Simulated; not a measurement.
# Sr2Se2O6, r2SCAN: a self-consistent calculation at fixed positions

Program: an electronic-structure code (development build), plane waves with its own PAW datasets. The cell is a slab in vacuum. It was generated, and needn't be a real material.

## Input

Lengths are in Å, energies in eV and positions fractional. Keys for the starting density, mixing and convergence are left out.

```yaml
crystal:
  lattice:
    - [6.727816, 0.0, 0.0]
    - [-1.365692, -4.351536, 0.0]
    - [0.0, 0.0, 21.28368984]
  atoms:
    - { symbol: Sr, position: [0.707547, 0.347966, 0.59980245] }
    - { symbol: Sr, position: [0.298857, 0.660629, 0.46916426] }
    - { symbol: Se, position: [0.158515, 0.053229, 0.60063316] }
    - { symbol: Se, position: [0.839593, 0.935861, 0.4746361] }
    - { symbol: O, position: [0.115221, 0.680599, 0.59827166] }
    - { symbol: O, position: [0.888557, 0.317991, 0.46912159] }
    - { symbol: O, position: [0.336344, 0.166916, 0.39936684] }
    - { symbol: O, position: [0.671966, 0.823845, 0.53181535] }
    - { symbol: O, position: [0.678077, 0.839391, 0.40379204] }
    - { symbol: O, position: [0.329945, 0.16295, 0.53689274] }
kpoints:
  mp_grid: { grid: [3, 4, 1], shift: [0.0, 0.0, 0.0] }
magnetization:
  spin_polarized: false
scf:
  occupations: { method: fermi_dirac }
  lower_state_search: "off"
hamiltonian:
  pseudopotentials: { kind: paw }
  xc: r2scan
efield:
  axis: 3
  dipole_correction: true
basis:
  ecutwfc: 500
```

## Result

- Free energy: -21473.0881 eV per cell, -2147.3088 eV per atom (its zero depends on the PAW datasets)
- Energy extrapolated to zero smearing: -21472.9140 eV per cell
- Valence electrons: 88
- k-points at the start of the run: 7
- Spin: not polarised

Electrons near each atom are the smooth valence density's integral over a sphere (radii in Å: Sr 1.40, Se 1.40, O 0.95). The spheres may overlap, only waves up to 11 Å⁻¹ are summed, and the values aren't ionic charges.

| Atom | Electrons |
|---|---|
| Sr 1 | 7.92 |
| Sr 2 | 7.94 |
| Se 3 | 16.24 |
| Se 4 | 16.79 |
| O 5 | 5.81 |
| O 6 | 5.75 |
| O 7 | 5.25 |
| O 8 | 5.87 |
| O 9 | 5.49 |
| O 10 | 5.69 |

Long-wave Fourier components of the smooth valence density, as its integral over the cell times exp(-iG·r), in electrons:

| h k l | d, Å | Re | Im |
|---|---|---|---|
| 0 0 1 | 21.284 | -78.1 | 8.41 |
| 0 0 2 | 10.642 | 52.5 | -12.1 |
| 0 0 3 | 7.095 | -21.8 | 8.93 |
| 1 0 0 | 6.419 | 8.73 | -0.01 |
| 1 0 1 | 6.146 | -1.27 | 4.66 |
| 1 0 -1 | 6.146 | -14.3 | -8.06 |
| 1 0 2 | 5.497 | -5.53 | -3.19 |
| 1 0 -2 | 5.497 | 16.2 | 15.1 |
| 0 0 4 | 5.321 | -2.83 | -0.40 |
| 1 0 3 | 4.760 | 9.46 | -4.16 |
| 1 0 -3 | 4.760 | -14.2 | -17.3 |
| 0 1 0 | 4.351 | 22.8 | 0.94 |
| 0 1 1 | 4.263 | -16.7 | -1.02 |
| 0 1 -1 | 4.263 | -23.9 | -2.85 |

This state isn't known to be the ground state.
